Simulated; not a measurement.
# Ru4Sb4, a composed functional: a self-consistent calculation at fixed positions

Program: an electronic-structure code (development build), plane waves with its own PAW datasets. The cell matches entry 9009912 of the Crystallography Open Database, at 1.046 times its volume per atom.

## Input

Lengths are in Å, energies in eV and positions fractional. Keys for the starting density, mixing and convergence are left out.

```yaml
crystal:
  lattice:
    - [6.05082844, 0.0, 0.0]
    - [0.0, 3.75821738, 0.0]
    - [0.0, 0.0, 6.67907594]
  atoms:
    - { symbol: Ru, position: [0.0053, 0.25, 0.2037] }
    - { symbol: Ru, position: [0.4947, 0.75, 0.7037] }
    - { symbol: Ru, position: [0.5053, 0.25, 0.2963] }
    - { symbol: Ru, position: [0.9947, 0.75, 0.7963] }
    - { symbol: Sb, position: [0.1992, 0.25, 0.5808] }
    - { symbol: Sb, position: [0.3008, 0.75, 0.0808] }
    - { symbol: Sb, position: [0.6992, 0.25, 0.9192] }
    - { symbol: Sb, position: [0.8008, 0.75, 0.4192] }
kpoints:
  mp_grid: { grid: [3, 5, 3], shift: [0.5, 0.0, 0.0] }
magnetization:
  spin_polarized: false
scf:
  occupations: { method: fermi_dirac }
  lower_state_search: "off"
hamiltonian:
  pseudopotentials: { kind: paw }
  xc:
    exchange: { pbe: { weight: 1.0, kappa: 0.627, mu: 0.1671 } }
    correlation: pbe
basis:
  ecutwfc: 420
```

## Result

- Free energy: -49096.8732 eV per cell, -6137.1091 eV per atom (its zero depends on the PAW datasets)
- Energy extrapolated to zero smearing: -49096.7491 eV per cell
- Valence electrons: 124
- k-points at the start of the run: 12
- Spin: not polarised

Electrons near each atom are the smooth valence density's integral over a sphere (radii in Å: Ru 1.40, Sb 1.40). The spheres may overlap, only waves up to 11 Å⁻¹ are summed, and the values aren't ionic charges.

| Atom | Electrons |
|---|---|
| Ru 1 | 15.21 |
| Ru 2 | 15.21 |
| Ru 3 | 15.21 |
| Ru 4 | 15.21 |
| Sb 5 | 13.29 |
| Sb 6 | 13.29 |
| Sb 7 | 13.29 |
| Sb 8 | 13.29 |

Long-wave Fourier components of the smooth valence density, as its integral over the cell times exp(-iG·r), in electrons:

| h k l | d, Å | Re | Im |
|---|---|---|---|
| 1 0 1 | 4.484 | 1.90 | 0.00 |
| 1 0 -1 | 4.484 | 1.90 | 0.00 |
| 0 0 2 | 3.340 | -15.2 | 0.00 |
| 0 1 1 | 3.275 | -21.5 | 0.00 |
| 0 1 -1 | 3.275 | 21.5 | 0.00 |
| 2 0 0 | 3.025 | 10.4 | 0.00 |
| 1 0 2 | 2.924 | -28.5 | 0.00 |
| 1 0 -2 | 2.924 | 28.5 | 0.00 |
| 1 1 1 | 2.880 | 28.0 | 0.00 |
| 1 1 -1 | 2.880 | 28.0 | 0.00 |
| 1 -1 1 | 2.880 | -28.0 | 0.00 |
| 1 -1 -1 | 2.880 | -28.0 | 0.00 |
| 2 0 1 | 2.756 | 7.30 | 0.00 |
| 2 0 -1 | 2.756 | -7.30 | 0.00 |

This state isn't known to be the ground state.
